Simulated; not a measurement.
# F6AgSn, a composed functional: a self-consistent calculation at fixed positions

Program: an electronic-structure code (development build), plane waves with its own PAW datasets. The cell is strained, with displaced atoms. It was generated, and needn't be a real material.

## Input

Lengths are in Å, energies in eV and positions fractional. Keys for the starting density, mixing and convergence are left out.

```yaml
crystal:
  lattice:
    - [5.378816, -0.002148, -0.002764]
    - [-2.615908, 4.735626, 0.00159]
    - [0.069644, -2.823319, 5.141869]
  atoms:
    - { symbol: F, position: [0.246992, 0.900691, 0.779942] }
    - { symbol: F, position: [0.744459, 0.145207, 0.284145] }
    - { symbol: F, position: [0.55125, 0.400504, 0.665543] }
    - { symbol: F, position: [0.426063, 0.583252, 0.273485] }
    - { symbol: F, position: [0.877305, 0.118609, 0.765249] }
    - { symbol: F, position: [0.088264, 0.868451, 0.21175] }
    - { symbol: Ag, position: [0.958207, 0.960673, 0.973166] }
    - { symbol: Sn, position: [0.523049, 0.997847, 0.496567] }
kpoints:
  mp_grid: { grid: [4, 4, 4], shift: [0.0, 0.0, 0.0] }
magnetization:
  spin_polarized: false
scf:
  occupations: { method: fermi_dirac }
  lower_state_search: "off"
hamiltonian:
  pseudopotentials: { kind: paw }
  xc:
    exchange: { pbe: { weight: 1.0, kappa: 1.186, mu: 0.2747 } }
    correlation: { pbe: { weight: 1.0, beta: 0.05 } }
basis:
  ecutwfc: 420
```

## Result

- Free energy: -18628.2113 eV per cell, -2328.5264 eV per atom (its zero depends on the PAW datasets)
- Energy extrapolated to zero smearing: -18628.1552 eV per cell
- Valence electrons: 75
- k-points at the start of the run: 36
- Spin: not polarised

Electrons near each atom are the smooth valence density's integral over a sphere (radii in Å: F 0.96, Ag 1.40, Sn 1.40). The spheres may overlap, only waves up to 11 Å⁻¹ are summed, and the values aren't ionic charges.

| Atom | Electrons |
|---|---|
| F 1 | 6.69 |
| F 2 | 6.77 |
| F 3 | 6.74 |
| F 4 | 6.75 |
| F 5 | 6.75 |
| F 6 | 6.71 |
| Ag 7 | 18.33 |
| Sn 8 | 12.82 |

Long-wave Fourier components of the smooth valence density, as its integral over the cell times exp(-iG·r), in electrons:

| h k l | d, Å | Re | Im |
|---|---|---|---|
| 0 0 1 | 5.142 | 2.74 | 1.79 |
| 1 0 0 | 4.562 | 2.85 | 5.69 |
| 1 -1 0 | 4.465 | 5.27 | 0.51 |
| 0 1 -1 | 4.438 | 3.49 | 2.47 |
| 0 1 0 | 4.150 | 31.3 | 2.30 |
| 1 -1 1 | 3.957 | 28.1 | 0.97 |
| 1 0 -1 | 3.926 | 29.0 | -3.63 |
| 1 0 1 | 3.059 | 24.8 | 1.25 |
| 1 -1 -1 | 2.987 | 13.4 | -4.38 |
| 0 1 -2 | 2.897 | 12.8 | -5.84 |
| 1 1 -1 | 2.734 | 9.63 | 2.28 |
| 1 -2 1 | 2.702 | 0.71 | -4.25 |
| 2 -1 0 | 2.688 | 3.73 | -1.56 |
| 0 1 1 | 2.663 | 12.6 | 9.70 |

This state isn't known to be the ground state.
